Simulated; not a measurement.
# In3AuHf2, PBE: a self-consistent calculation at fixed positions

Program: an electronic-structure code (development build), plane waves with its own PAW datasets. The cell is a known structure type with other elements put in, then strained and with its atoms displaced. It was generated, and needn't be a real material.

## Input

Lengths are in Å, energies in eV and positions fractional. Keys for the starting density, mixing and convergence are left out.

```yaml
crystal:
  lattice:
    - [3.895537, 0.000432, -0.001157]
    - [0.000432, 3.87996, 0.004067]
    - [-0.002535, 0.008913, 8.539688]
  atoms:
    - { symbol: In, position: [0.469053, 0.513628, 0.035398] }
    - { symbol: Au, position: [0.932221, 0.96894, 0.008025] }
    - { symbol: Hf, position: [0.067508, 0.534949, 0.715628] }
    - { symbol: Hf, position: [0.493632, 0.950311, 0.256958] }
    - { symbol: In, position: [0.947636, 0.434312, 0.384681] }
    - { symbol: In, position: [0.468876, 0.070291, 0.604409] }
kpoints:
  mp_grid: { grid: [5, 5, 2], shift: [0.0, 0.5, 0.5] }
magnetization:
  spin_polarized: false
scf:
  occupations: { method: fermi_dirac }
  lower_state_search: "off"
hamiltonian:
  pseudopotentials: { kind: paw }
  xc: pbe
basis:
  ecutwfc: 420
```

## Result

- Free energy: -61382.5991 eV per cell, -10230.4332 eV per atom (its zero depends on the PAW datasets)
- Energy extrapolated to zero smearing: -61382.5030 eV per cell
- Valence electrons: 110
- k-points at the start of the run: 25
- Spin: not polarised

Electrons near each atom are the smooth valence density's integral over a sphere (radii in Å: In 1.40, Au 1.40, Hf 1.40). The spheres may overlap, only waves up to 11 Å⁻¹ are summed, and the values aren't ionic charges.

| Atom | Electrons |
|---|---|
| In 1 | 11.85 |
| Au 2 | 18.03 |
| Hf 3 | 23.95 |
| Hf 4 | 24.13 |
| In 5 | 11.69 |
| In 6 | 11.77 |

Long-wave Fourier components of the smooth valence density, as its integral over the cell times exp(-iG·r), in electrons:

| h k l | d, Å | Re | Im |
|---|---|---|---|
| 0 0 1 | 8.540 | 4.66 | -4.74 |
| 0 0 2 | 4.270 | -12.7 | -12.4 |
| 1 0 0 | 3.896 | 1.66 | -3.80 |
| 0 1 0 | 3.880 | 4.11 | 6.38 |
| 1 0 -1 | 3.545 | -8.29 | -21.9 |
| 1 0 1 | 3.543 | 11.3 | 31.6 |
| 0 1 1 | 3.535 | 9.69 | -17.4 |
| 0 1 -1 | 3.530 | 5.53 | 32.8 |
| 1 0 -2 | 2.879 | 12.4 | 2.39 |
| 1 0 2 | 2.877 | -1.06 | 18.1 |
| 0 1 2 | 2.874 | 5.73 | -9.42 |
| 0 1 -2 | 2.869 | 2.77 | -4.22 |
| 0 0 3 | 2.847 | 35.7 | -2.16 |
| 1 1 0 | 2.749 | -24.5 | 8.19 |

This state isn't known to be the ground state.
